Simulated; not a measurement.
# Cu2Ni2Sb4, PBE: a self-consistent calculation at fixed positions

Program: an electronic-structure code (development build), plane waves with its own PAW datasets. The cell is strained, with displaced atoms. It was generated, and needn't be a real material.

## Input

Lengths are in Å, energies in eV and positions fractional. Keys for the starting density, mixing and convergence are left out.

```yaml
crystal:
  lattice:
    - [5.915832, 3.43873, 0.054927]
    - [-1.986817, 3.464492, -0.021781]
    - [0.048647, -0.003814, 5.067716]
  atoms:
    - { symbol: Cu, position: [0.993547, 0.96693, 0.99248] }
    - { symbol: Cu, position: [0.5253, 0.440068, 0.041844] }
    - { symbol: Ni, position: [0.986513, 0.996943, 0.470955] }
    - { symbol: Ni, position: [0.511779, 0.468595, 0.508527] }
    - { symbol: Sb, position: [0.157059, 0.501424, 0.240974] }
    - { symbol: Sb, position: [0.70185, 0.96977, 0.25071] }
    - { symbol: Sb, position: [0.290714, 0.981081, 0.719902] }
    - { symbol: Sb, position: [0.842387, 0.530738, 0.77118] }
kpoints:
  mp_grid: { grid: [3, 5, 4], shift: [0.5, 0.5, 0.5] }
magnetization:
  spin_polarized: false
scf:
  occupations: { method: fermi_dirac }
  lower_state_search: "off"
hamiltonian:
  pseudopotentials: { kind: paw }
  xc: pbe
basis:
  ecutwfc: 420
```

## Result

- Free energy: -50866.5702 eV per cell, -6358.3213 eV per atom (its zero depends on the PAW datasets)
- Energy extrapolated to zero smearing: -50866.5168 eV per cell
- Valence electrons: 134
- k-points at the start of the run: 30
- Spin: not polarised

Electrons near each atom are the smooth valence density's integral over a sphere (radii in Å: Cu 1.40, Ni 1.38, Sb 1.40). The spheres may overlap, only waves up to 11 Å⁻¹ are summed, and the values aren't ionic charges.

| Atom | Electrons |
|---|---|
| Cu 1 | 19.34 |
| Cu 2 | 18.78 |
| Ni 3 | 18.25 |
| Ni 4 | 17.68 |
| Sb 5 | 13.24 |
| Sb 6 | 13.45 |
| Sb 7 | 13.22 |
| Sb 8 | 13.32 |

Long-wave Fourier components of the smooth valence density, as the integral over the cell of the density times exp(-iG·r), in electrons:

| h k l | d, Å | Re | Im |
|---|---|---|---|
| 1 0 0 | 6.842 | 7.43 | 6.11 |
| 0 0 1 | 5.067 | 1.50 | -6.03 |
| 1 0 1 | 4.104 | 6.10 | 5.19 |
| 1 0 -1 | 4.041 | -0.85 | 1.55 |
| 0 1 0 | 3.994 | 1.07 | 0.18 |
| 1 1 0 | 3.458 | 40.6 | 10.6 |
| 1 -1 0 | 3.440 | 42.9 | -13.7 |
| 2 0 0 | 3.421 | 34.1 | -4.05 |
| 0 1 -1 | 3.153 | 0.01 | -0.89 |
| 0 1 1 | 3.120 | -4.71 | 1.45 |
| 1 -1 1 | 2.869 | 29.6 | -10.7 |
| 1 1 -1 | 2.858 | -29.6 | 7.70 |
| 2 0 1 | 2.857 | -23.2 | -8.44 |
| 1 1 1 | 2.854 | 29.8 | 1.56 |

This state isn't known to be the ground state. Spin polarisation was switched off, and a magnetic state may lie much lower.
